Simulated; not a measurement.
# NaScO2, a composed functional: a self-consistent calculation at fixed positions

Program: an electronic-structure code (development build), plane waves with its own PAW datasets. The cell is strained, with displaced atoms. It was generated, and needn't be a real material.

## Input

Lengths are in Å, energies in eV and positions fractional. Keys for the starting density, mixing and convergence are left out.

```yaml
crystal:
  lattice:
    - [3.18151, 0.010132, -0.031641]
    - [-1.58198, 2.71192, 0.010273]
    - [-0.06005, -1.822293, 5.316918]
  atoms:
    - { symbol: Na, position: [0.522495, 0.985777, 0.499838] }
    - { symbol: Sc, position: [0.997877, 0.96707, 0.983201] }
    - { symbol: O, position: [0.262949, 0.536462, 0.793474] }
    - { symbol: O, position: [0.742834, 0.491299, 0.216417] }
kpoints:
  mp_grid: { grid: [7, 7, 4], shift: [0.5, 0.5, 0.0] }
magnetization:
  spin_polarized: false
scf:
  occupations: { method: gaussian, width: 0.1146 }
  lower_state_search: "off"
hamiltonian:
  pseudopotentials: { kind: paw }
  xc:
    exchange: { pbe: { weight: 1.0, kappa: 1.223, mu: 0.2486 } }
    correlation: pbesol
basis:
  ecutwfc: 420
```

## Result

- Free energy: -4795.9782 eV per cell, -1198.9945 eV per atom (its zero depends on the PAW datasets)
- Energy extrapolated to zero smearing: -4795.9782 eV per cell
- Valence electrons: 32
- k-points at the start of the run: 99
- Spin: not polarised

Electrons near each atom are the smooth valence density's integral over a sphere (radii in Å: Na 1.40, Sc 1.40, O 0.95). The spheres may overlap, only waves up to 11 Å⁻¹ are summed, and the values aren't ionic charges.

| Atom | Electrons |
|---|---|
| Na 1 | 8.53 |
| Sc 2 | 10.07 |
| O 3 | 5.78 |
| O 4 | 5.71 |

Long-wave Fourier components of the smooth valence density, as the integral over the cell of the density times exp(-iG·r), in electrons:

| h k l | d, Å | Re | Im |
|---|---|---|---|
| 0 0 1 | 5.312 | 3.52 | 0.77 |
| 1 -1 0 | 2.705 | -1.25 | 0.32 |
| 1 0 0 | 2.704 | -1.11 | 0.97 |
| 0 1 -1 | 2.680 | -1.51 | 0.08 |
| 0 0 2 | 2.656 | 4.50 | 1.69 |
| 1 0 -1 | 2.618 | 3.63 | -1.51 |
| 1 -1 1 | 2.577 | 3.51 | -2.23 |
| 0 1 0 | 2.568 | 3.55 | 2.40 |
| 1 -1 -1 | 2.273 | 17.1 | -2.06 |
| 0 1 -2 | 2.249 | 17.2 | 0.31 |
| 1 0 1 | 2.244 | 17.2 | -0.57 |
| 1 0 -2 | 2.104 | -3.86 | -0.17 |
| 0 1 1 | 2.064 | -3.75 | 1.10 |
| 1 -1 2 | 2.061 | -3.56 | 1.28 |

This state isn't known to be the ground state.
